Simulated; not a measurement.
# CNd, a composed functional: a self-consistent calculation at fixed positions

Program: an electronic-structure code (development build), plane waves with its own PAW datasets. The cell is a known structure type with other elements put in, then strained and with its atoms displaced. It was generated, and needn't be a real material.

## Input

Lengths are in Å, energies in eV and positions fractional. Keys for the starting density, mixing and convergence are left out.

```yaml
crystal:
  lattice:
    - [0.012644, 2.529373, 2.397764]
    - [2.591449, 0.012643, 2.397764]
    - [2.625754, 2.563678, -0.021661]
  atoms:
    - { symbol: C, position: [0.98632, 0.99465, 0.011415] }
    - { symbol: Nd, position: [0.50594, 0.50057, 0.490492] }
kpoints:
  mp_grid: { grid: [6, 6, 6], shift: [0.0, 0.0, 0.0] }
magnetization:
  spin_polarized: false
scf:
  occupations: { method: fermi_dirac }
  lower_state_search: standard
hamiltonian:
  pseudopotentials: { kind: paw }
  xc: { exchange: r2scan, correlation: pbesol }
basis:
  ecutwfc: 500
```

## Result

- Free energy: -7605.9422 eV per cell, -3802.9711 eV per atom (its zero depends on the PAW datasets)
- Energy extrapolated to zero smearing: -7605.8750 eV per cell
- Valence electrons: 18
- k-points at the start of the run: 112
- Spin: not polarised

Electrons near each atom are the smooth valence density's integral over a sphere (radii in Å: C 1.06, Nd 1.40). The spheres may overlap, only waves up to 11 Å⁻¹ are summed, and the values aren't ionic charges.

| Atom | Electrons |
|---|---|
| C 1 | 3.76 |
| Nd 2 | 11.71 |

Long-wave Fourier components of the smooth valence density, as its integral over the cell times exp(-iG·r), in electrons:

| h k l | d, Å | Re | Im |
|---|---|---|---|
| 0 0 1 | 2.936 | -3.89 | -0.57 |
| 1 1 1 | 2.901 | -3.83 | 0.00 |
| 0 1 0 | 2.885 | -3.81 | 0.11 |
| 1 0 0 | 2.885 | -3.81 | 0.45 |
| 0 1 1 | 2.602 | 7.36 | 0.21 |
| 1 0 1 | 2.540 | 7.08 | 0.14 |
| 1 1 0 | 2.409 | 6.45 | 0.05 |
| 1 1 2 | 1.834 | 3.26 | 0.17 |
| 1 -1 0 | 1.801 | 3.06 | -0.03 |
| 1 0 -1 | 1.775 | 2.88 | -0.08 |
| 1 2 1 | 1.760 | 2.81 | 0.10 |
| 0 1 -1 | 1.755 | 2.78 | -0.05 |
| 2 1 1 | 1.740 | 2.68 | 0.06 |
| 0 1 2 | 1.567 | -0.74 | -0.20 |

This state isn't known to be the ground state.
